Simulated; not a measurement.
# N4V4, PBE: a self-consistent calculation at fixed positions

Program: an electronic-structure code (development build), plane waves with its own PAW datasets. The cell is a known structure type with other elements put in, at an estimated volume. It was generated, and needn't be a real material.

## Input

Lengths are in Å, energies in eV and positions fractional. Keys for the starting density, mixing and convergence are left out.

```yaml
crystal:
  lattice:
    - [4.877628, 0.0, 0.0]
    - [0.0, 2.757935, 0.0]
    - [0.0, 0.0, 4.853465]
  atoms:
    - { symbol: "N", position: [0.22, 0.25, 0.42] }
    - { symbol: "N", position: [0.28, 0.75, 0.92] }
    - { symbol: "N", position: [0.72, 0.25, 0.08] }
    - { symbol: "N", position: [0.78, 0.75, 0.58] }
    - { symbol: V, position: [0.01, 0.25, 0.81] }
    - { symbol: V, position: [0.49, 0.75, 0.31] }
    - { symbol: V, position: [0.51, 0.25, 0.69] }
    - { symbol: V, position: [0.99, 0.75, 0.19] }
kpoints:
  mp_grid: { grid: [4, 6, 4], shift: [0.0, 0.5, 0.0] }
magnetization:
  spin_polarized: false
scf:
  occupations: { method: fermi_dirac }
  lower_state_search: "off"
hamiltonian:
  pseudopotentials: { kind: paw }
  xc: pbe
basis:
  ecutwfc: 420
```

## Result

- Free energy: -13192.1461 eV per cell, -1649.0183 eV per atom (its zero depends on the PAW datasets)
- Energy extrapolated to zero smearing: -13192.0926 eV per cell
- Valence electrons: 72
- k-points at the start of the run: 27
- Spin: not polarised

Electrons near each atom are the smooth valence density's integral over a sphere (radii in Å: N 1.02, V 1.40). The spheres may overlap, only waves up to 11 Å⁻¹ are summed, and the values aren't ionic charges.

| Atom | Electrons |
|---|---|
| N 1 | 5.14 |
| N 2 | 5.14 |
| N 3 | 5.14 |
| N 4 | 5.14 |
| V 5 | 13.73 |
| V 6 | 13.73 |
| V 7 | 13.73 |
| V 8 | 13.73 |

Long-wave Fourier components of the smooth valence density, as its integral over the cell times exp(-iG·r), in electrons:

| h k l | d, Å | Re | Im |
|---|---|---|---|
| 1 0 1 | 3.440 | 11.2 | 0.00 |
| 1 0 -1 | 3.440 | 11.2 | 0.00 |
| 2 0 0 | 2.439 | 17.6 | 0.00 |
| 0 0 2 | 2.427 | -14.3 | 0.00 |
| 0 1 1 | 2.398 | 20.6 | 0.00 |
| 0 1 -1 | 2.398 | -20.6 | 0.00 |
| 2 0 1 | 2.179 | 1.25 | 0.00 |
| 2 0 -1 | 2.179 | -1.25 | 0.00 |
| 1 0 2 | 2.173 | 8.97 | 0.00 |
| 1 0 -2 | 2.173 | -8.97 | 0.00 |
| 1 1 1 | 2.152 | 7.56 | 0.00 |
| 1 1 -1 | 2.152 | 7.56 | 0.00 |
| 1 -1 1 | 2.152 | -7.56 | 0.00 |
| 1 -1 -1 | 2.152 | -7.56 | 0.00 |

This state isn't known to be the ground state.
